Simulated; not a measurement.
# K2Ag2Sb2, a composed functional: a self-consistent calculation at fixed positions

Program: an electronic-structure code (development build), plane waves with its own PAW datasets. The cell is a known structure type with other elements put in, at an estimated volume. It was generated, and needn't be a real material.

## Input

Lengths are in Å, energies in eV and positions fractional. Keys for the starting density, mixing and convergence are left out.

```yaml
crystal:
  lattice:
    - [4.66867, 0.0, 0.0]
    - [-2.334335, 4.043192, 0.0]
    - [0.0, 0.0, 10.797585]
  atoms:
    - { symbol: K, position: [0.0, 0.0, 0.0] }
    - { symbol: K, position: [0.0, 0.0, 0.5] }
    - { symbol: Ag, position: [0.3333, 0.6667, 0.75] }
    - { symbol: Ag, position: [0.6666, 0.3333, 0.25] }
    - { symbol: Sb, position: [0.3333, 0.6667, 0.25] }
    - { symbol: Sb, position: [0.6666, 0.3333, 0.75] }
kpoints:
  mp_grid: { grid: [3, 3, 1], shift: [0, 0, 0] }
magnetization:
  spin_polarized: false
scf:
  occupations: { method: fermi_dirac }
hamiltonian:
  pseudopotentials: { kind: paw }
  xc:
    exchange: pbe
    correlation: pbe
    exx: { coeff: 0.398, omega: 0.116 }
basis:
  ecutwfc: 420
```

## Result

The hybrid ran on the mesh above. Its free energy and density were then corrected to a 5×5×2 mesh, by adding the change that a PBE run showed between the two meshes.

- Free energy: -31253.9525 eV per cell, -5208.9921 eV per atom (its zero depends on the PAW datasets)
- Valence electrons: 86
- k-points at the start of the run: 4
- Spin: not polarised

Electrons near each atom are the smooth valence density's integral over a sphere (radii in Å: K 1.40, Ag 1.40, Sb 1.40). The spheres may overlap, only waves up to 11 Å⁻¹ are summed, and the values aren't ionic charges.

| Atom | Electrons |
|---|---|
| K 1 | 7.81 |
| K 2 | 7.81 |
| Ag 3 | 18.13 |
| Ag 4 | 18.13 |
| Sb 5 | 13.10 |
| Sb 6 | 13.10 |

Long-wave Fourier components of the smooth valence density, as its integral over the cell times exp(-iG·r), in electrons:

| h k l | d, Å | Re | Im |
|---|---|---|---|
| 0 0 2 | 5.399 | -43.8 | 0.00 |
| 0 1 0 | 4.043 | -13.5 | 0.00 |
| 1 0 0 | 4.043 | -13.5 | -0.04 |
| 1 -1 0 | 4.043 | -13.5 | -0.04 |
| 0 1 1 | 3.786 | -6.89 | 0.00 |
| 0 1 -1 | 3.786 | 6.89 | 0.00 |
| 1 0 1 | 3.786 | 6.92 | 0.01 |
| 1 0 -1 | 3.786 | -6.92 | -0.01 |
| 1 -1 1 | 3.786 | -6.92 | -0.01 |
| 1 -1 -1 | 3.786 | 6.92 | 0.01 |
| 0 1 2 | 3.236 | 33.4 | 0.00 |
| 0 1 -2 | 3.236 | 33.4 | 0.00 |
| 1 0 2 | 3.236 | 33.4 | 0.03 |
| 1 0 -2 | 3.236 | 33.4 | 0.03 |

This state isn't known to be the ground state.
